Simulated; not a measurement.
# Br8Nb2, BLYP with spin-orbit coupling: a self-consistent calculation at fixed positions

Program: an electronic-structure code (development build), plane waves with its own PAW datasets. The cell is a known structure type with other elements put in, at an estimated volume. It was generated, and needn't be a real material.

## Input

Lengths are in Å, energies in eV and positions fractional. Keys for the starting density, mixing and convergence are left out.

```yaml
crystal:
  lattice:
    - [0.0, 7.187328, 0.0]
    - [4.131118, -3.593664, 4.659723]
    - [4.443534, 3.593664, -4.659723]
  atoms:
    - { symbol: Br, position: [0.66734, 0.19182, 0.85714] }
    - { symbol: Br, position: [0.33266, 0.80818, 0.14286] }
    - { symbol: Br, position: [0.26673, 0.7441, 0.69806] }
    - { symbol: Br, position: [0.22069, 0.2559, 0.30194] }
    - { symbol: Br, position: [0.73327, 0.2559, 0.30194] }
    - { symbol: Br, position: [0.77931, 0.7441, 0.69806] }
    - { symbol: Br, position: [0.2132, 0.24133, 0.81493] }
    - { symbol: Br, position: [0.7868, 0.75867, 0.18507] }
    - { symbol: Nb, position: [0.22198, 0.0, 0.0] }
    - { symbol: Nb, position: [0.77802, 0.0, 0.0] }
kpoints:
  mp_grid: { grid: [3, 3, 3], shift: [0.0, 0.0, 0.0] }
magnetization:
  noncollinear: true
  spin_orbit: true
scf:
  occupations: { method: fermi_dirac }
hamiltonian:
  pseudopotentials: { kind: paw_fr }
  xc: blyp
basis:
  ecutwfc: 420
```

## Result

- Free energy: -31501.6865 eV per cell, -3150.1686 eV per atom (its zero depends on the PAW datasets)
- Energy extrapolated to zero smearing: -31501.6782 eV per cell
- Valence electrons: 82
- k-points at the start of the run: 10
- Spin: spinor wavefunctions, with every site's spin moment under 0.01 μB

Electrons near each atom are the smooth valence density's integral over a sphere (radii in Å: Br 1.40, Nb 1.40). The spheres may overlap, only waves up to 11 Å⁻¹ are summed, and the values aren't ionic charges.

| Atom | Electrons |
|---|---|
| Br 1 | 6.24 |
| Br 2 | 6.24 |
| Br 3 | 6.15 |
| Br 4 | 6.15 |
| Br 5 | 6.15 |
| Br 6 | 6.15 |
| Br 7 | 6.18 |
| Br 8 | 6.18 |
| Nb 9 | 11.47 |
| Nb 10 | 11.47 |

Long-wave Fourier components of the smooth valence density, as its integral over the cell times exp(-iG·r), in electrons:

| h k l | d, Å | Re | Im |
|---|---|---|---|
| 0 0 1 | 6.416 | 26.1 | 0.00 |
| 0 1 0 | 6.205 | 25.4 | 0.00 |
| 1 0 0 | 5.691 | 1.62 | 0.00 |
| 1 -1 1 | 5.691 | 1.62 | 0.00 |
| 1 0 1 | 5.507 | 3.35 | 0.00 |
| 1 -1 0 | 5.507 | 3.35 | 0.00 |
| 0 1 -1 | 4.660 | 24.1 | 0.00 |
| 0 1 1 | 4.285 | 17.9 | 0.00 |
| 1 0 -1 | 3.595 | -0.67 | 0.00 |
| 1 -1 2 | 3.595 | -0.67 | 0.00 |
| 2 -1 1 | 3.594 | -14.7 | 0.00 |
| 1 1 0 | 3.520 | 0.46 | 0.00 |
| 1 -2 1 | 3.520 | 0.46 | 0.00 |
| 1 0 2 | 3.457 | 0.90 | 0.00 |

This state isn't known to be the ground state.
